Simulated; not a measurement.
# In, BLYP: a self-consistent calculation at fixed positions

Program: an electronic-structure code (development build), plane waves with its own PAW datasets. The cell is a known structure type with other elements put in, then strained and with its atoms displaced. It was generated, and needn't be a real material.

## Input

Lengths are in Å, energies in eV and positions fractional. Keys for the starting density, mixing and convergence are left out.

```yaml
crystal:
  lattice:
    - [-0.046392, 2.414123, 2.303581]
    - [2.297909, -0.01047, 2.267658]
    - [2.275864, 2.356156, 0.011575]
  atoms:
    - { symbol: In, position: [0.918174, 0.073405, 0.886386] }
kpoints:
  mp_grid: { grid: [7, 7, 7], shift: [0.0, 0.0, 0.0] }
magnetization:
  spin_polarized: false
scf:
  occupations: { method: fermi_dirac, width: 0.0139 }
  lower_state_search: "off"
hamiltonian:
  pseudopotentials: { kind: paw }
  xc: blyp
basis:
  ecutwfc: 420
```

## Result

- Free energy: -5613.6699 eV per cell, -5613.6699 eV per atom (its zero depends on the PAW datasets)
- Energy extrapolated to zero smearing: -5613.6696 eV per cell
- Valence electrons: 13
- k-points at the start of the run: 172
- Spin: not polarised

Electrons near each atom are the smooth valence density's integral over a sphere (radii in Å: In 1.40). The spheres may overlap, only waves up to 11 Å⁻¹ are summed, and the values aren't ionic charges.

| Atom | Electrons |
|---|---|
| In 1 | 11.46 |

Long-wave Fourier components of the smooth valence density, as its integral over the cell times exp(-iG·r), in electrons:

| h k l | d, Å | Re | Im |
|---|---|---|---|
| 1 0 0 | 2.738 | 6.04 | 3.41 |
| 0 1 0 | 2.682 | 6.08 | -3.02 |
| 1 1 1 | 2.667 | 4.86 | 4.68 |
| 0 0 1 | 2.651 | 5.07 | 4.39 |
| 1 0 1 | 2.389 | 2.01 | 5.62 |
| 0 1 1 | 2.309 | 5.54 | 1.43 |
| 1 1 0 | 2.279 | 5.62 | 0.30 |
| 1 -1 0 | 1.685 | 2.00 | 2.96 |
| 2 1 1 | 1.666 | 1.00 | 3.35 |
| 1 1 2 | 1.637 | 0.30 | 3.36 |
| 0 1 -1 | 1.633 | 1.30 | -3.10 |
| 1 0 -1 | 1.631 | 3.29 | -0.67 |
| 1 2 1 | 1.614 | 3.14 | 0.99 |
| 2 0 1 | 1.451 | -0.44 | 2.56 |

This state isn't known to be the ground state.
